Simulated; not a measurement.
# I2Li2O4H8Bi, r2SCAN: a self-consistent calculation at fixed positions

Program: an electronic-structure code (development build), plane waves with its own PAW datasets. The cell is a crystal's, with a point defect. It was generated, and needn't be a real material.

## Input

Lengths are in Å, energies in eV and positions fractional. Keys for the starting density, mixing and convergence are left out.

```yaml
crystal:
  lattice:
    - [5.764712, -0.027858, 0.016473]
    - [2.791182, 6.628753, 0.020103]
    - [1.190796, 3.263703, 6.536532]
  atoms:
    - { symbol: I, position: [0.24242, 0.134492, 0.224227] }
    - { symbol: I, position: [0.738773, 0.880639, 0.777065] }
    - { symbol: Li, position: [0.290617, 0.392555, 0.475439] }
    - { symbol: Li, position: [0.693049, 0.592776, 0.530051] }
    - { symbol: O, position: [0.996847, 0.715512, 0.318751] }
    - { symbol: O, position: [0.012425, 0.283609, 0.70269] }
    - { symbol: O, position: [0.612543, 0.485856, 0.299057] }
    - { symbol: O, position: [0.398152, 0.512961, 0.683876] }
    - { symbol: H, position: [0.983831, 0.706577, 0.178331] }
    - { symbol: H, position: [0.015101, 0.297894, 0.824412] }
    - { symbol: H, position: [0.068861, 0.820553, 0.28075] }
    - { symbol: H, position: [0.938762, 0.179125, 0.710279] }
    - { symbol: H, position: [0.570096, 0.621416, 0.159066] }
    - { symbol: H, position: [0.445306, 0.367572, 0.831269] }
    - { symbol: H, position: [0.724215, 0.354876, 0.26658] }
    - { symbol: H, position: [0.263255, 0.636809, 0.737351] }
    - { symbol: Bi, position: [0.711198, 0.326123, 0.035214] }
kpoints:
  mp_grid: { grid: [4, 3, 3], shift: [0.5, 0.5, 0.0] }
magnetization:
  spin_polarized: false
scf:
  occupations: { method: fermi_dirac }
  lower_state_search: "off"
hamiltonian:
  pseudopotentials: { kind: paw }
  xc: r2scan
total_charge: 2
basis:
  ecutwfc: 500
```

## Result

- Free energy: -30288.8346 eV per cell, -1781.6962 eV per atom (its zero depends on the PAW datasets)
- Energy extrapolated to zero smearing: -30288.7697 eV per cell
- Valence electrons: 85
- k-points at the start of the run: 18
- Spin: not polarised

Electrons near each atom are the smooth valence density's integral over a sphere (radii in Å: I 1.40, Li 1.40, O 0.95, H 0.66, Bi 1.40). The spheres may overlap, only waves up to 11 Å⁻¹ are summed, and the values aren't ionic charges.

| Atom | Electrons |
|---|---|
| I 1 | 14.94 |
| I 2 | 14.94 |
| Li 3 | 2.56 |
| Li 4 | 2.67 |
| O 5 | 5.95 |
| O 6 | 6.00 |
| O 7 | 5.89 |
| O 8 | 5.77 |
| H 9 | 0.77 |
| H 10 | 1.09 |
| H 11 | 1.22 |
| H 12 | 1.02 |
| H 13 | 0.92 |
| H 14 | 0.83 |
| H 15 | 0.98 |
| H 16 | 0.71 |
| Bi 17 | 12.63 |

Long-wave Fourier components of the smooth valence density, as its integral over the cell times exp(-iG·r), in electrons:

| h k l | d, Å | Re | Im |
|---|---|---|---|
| 0 0 1 | 6.527 | 5.20 | -2.50 |
| 0 1 0 | 5.934 | -4.57 | -11.9 |
| 0 1 1 | 5.905 | -5.77 | -8.79 |
| 1 0 0 | 5.322 | -0.75 | 11.3 |
| 1 1 0 | 4.920 | -2.00 | -3.04 |
| 1 1 1 | 4.824 | -7.72 | -6.32 |
| 1 0 -1 | 4.174 | 13.1 | 11.1 |
| 1 0 1 | 4.077 | -17.7 | 9.20 |
| 0 1 -1 | 3.650 | 14.1 | -10.4 |
| 0 1 2 | 3.630 | -25.2 | -2.91 |
| 1 2 1 | 3.480 | -6.38 | -5.29 |
| 1 -1 -1 | 3.430 | 25.5 | -5.44 |
| 1 -1 0 | 3.408 | 17.7 | -4.58 |
| 1 1 -1 | 3.398 | 15.6 | -0.30 |

This state isn't known to be the ground state.
